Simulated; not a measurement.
# Co2F4, PBE: a self-consistent calculation at fixed positions

Program: an electronic-structure code (development build), plane waves with its own PAW datasets. The cell is a known structure type with other elements put in, at an estimated volume. It was generated, and needn't be a real material.

## Input

Lengths are in Å, energies in eV and positions fractional. Keys for the starting density, mixing and convergence are left out.

```yaml
crystal:
  lattice:
    - [4.78432735, 0.0, 0.0]
    - [0.0, 4.78432735, 0.0]
    - [0.0, 0.0, 3.14498561]
  atoms:
    - { symbol: Co, position: [0.0, 0.0, 0.0], spin: 3.0 }
    - { symbol: Co, position: [0.5, 0.5, 0.5], spin: -3.0 }
    - { symbol: F, position: [0.304, 0.304, 0.0] }
    - { symbol: F, position: [0.696, 0.696, 0.0] }
    - { symbol: F, position: [0.804, 0.196, 0.5] }
    - { symbol: F, position: [0.196, 0.804, 0.5] }
kpoints:
  mp_grid: { grid: [4, 4, 6], shift: [0.0, 0.0, 0.5] }
magnetization:
  spin_polarized: true
scf:
  occupations: { method: fermi_dirac }
hamiltonian:
  pseudopotentials: { kind: paw }
  xc: pbe
basis:
  ecutwfc: 420
```

## Result

- Free energy: -13484.9917 eV per cell, -2247.4986 eV per atom (its zero depends on the PAW datasets)
- Energy extrapolated to zero smearing: -13484.9598 eV per cell
- Valence electrons: 62
- k-points at the start of the run: 21
- Spin: collinear
- Total spin moment of the cell: about 0.0 μB

Electrons near each atom are the smooth valence density's integral over a sphere (radii in Å: Co 1.39, F 0.96). The spheres may overlap, only waves up to 11 Å⁻¹ are summed, and the values aren't ionic charges. The spin moments are the program's own, from other spheres that don't overlap.

| Atom | Electrons | Spin moment, μB |
|---|---|---|
| Co 1 | 16.38 | 2.52 |
| Co 2 | 16.38 | -2.53 |
| F 3 | 6.74 | -0.03 |
| F 4 | 6.74 | -0.03 |
| F 5 | 6.74 | 0.03 |
| F 6 | 6.74 | 0.03 |

Long-wave Fourier components of the smooth valence density, as its integral over the cell times exp(-iG·r), in electrons:

| h k l | d, Å | Re | Im |
|---|---|---|---|
| 1 1 0 | 3.383 | 28.7 | 0.00 |
| 1 -1 0 | 3.383 | 28.7 | 0.00 |
| 0 1 1 | 2.628 | 16.4 | 0.00 |
| 0 1 -1 | 2.628 | 16.4 | 0.00 |
| 1 0 1 | 2.628 | 16.4 | 0.00 |
| 1 0 -1 | 2.628 | 16.4 | 0.00 |
| 0 2 0 | 2.392 | 7.33 | 0.00 |
| 2 0 0 | 2.392 | 7.33 | 0.00 |
| 1 1 1 | 2.303 | -16.2 | 0.00 |
| 1 1 -1 | 2.303 | -16.2 | 0.00 |
| 1 -1 1 | 2.303 | 16.2 | 0.00 |
| 1 -1 -1 | 2.303 | 16.2 | 0.00 |
| 1 2 0 | 2.140 | 10.1 | 0.00 |
| 1 -2 0 | 2.140 | -10.1 | 0.00 |

This state isn't known to be the ground state.
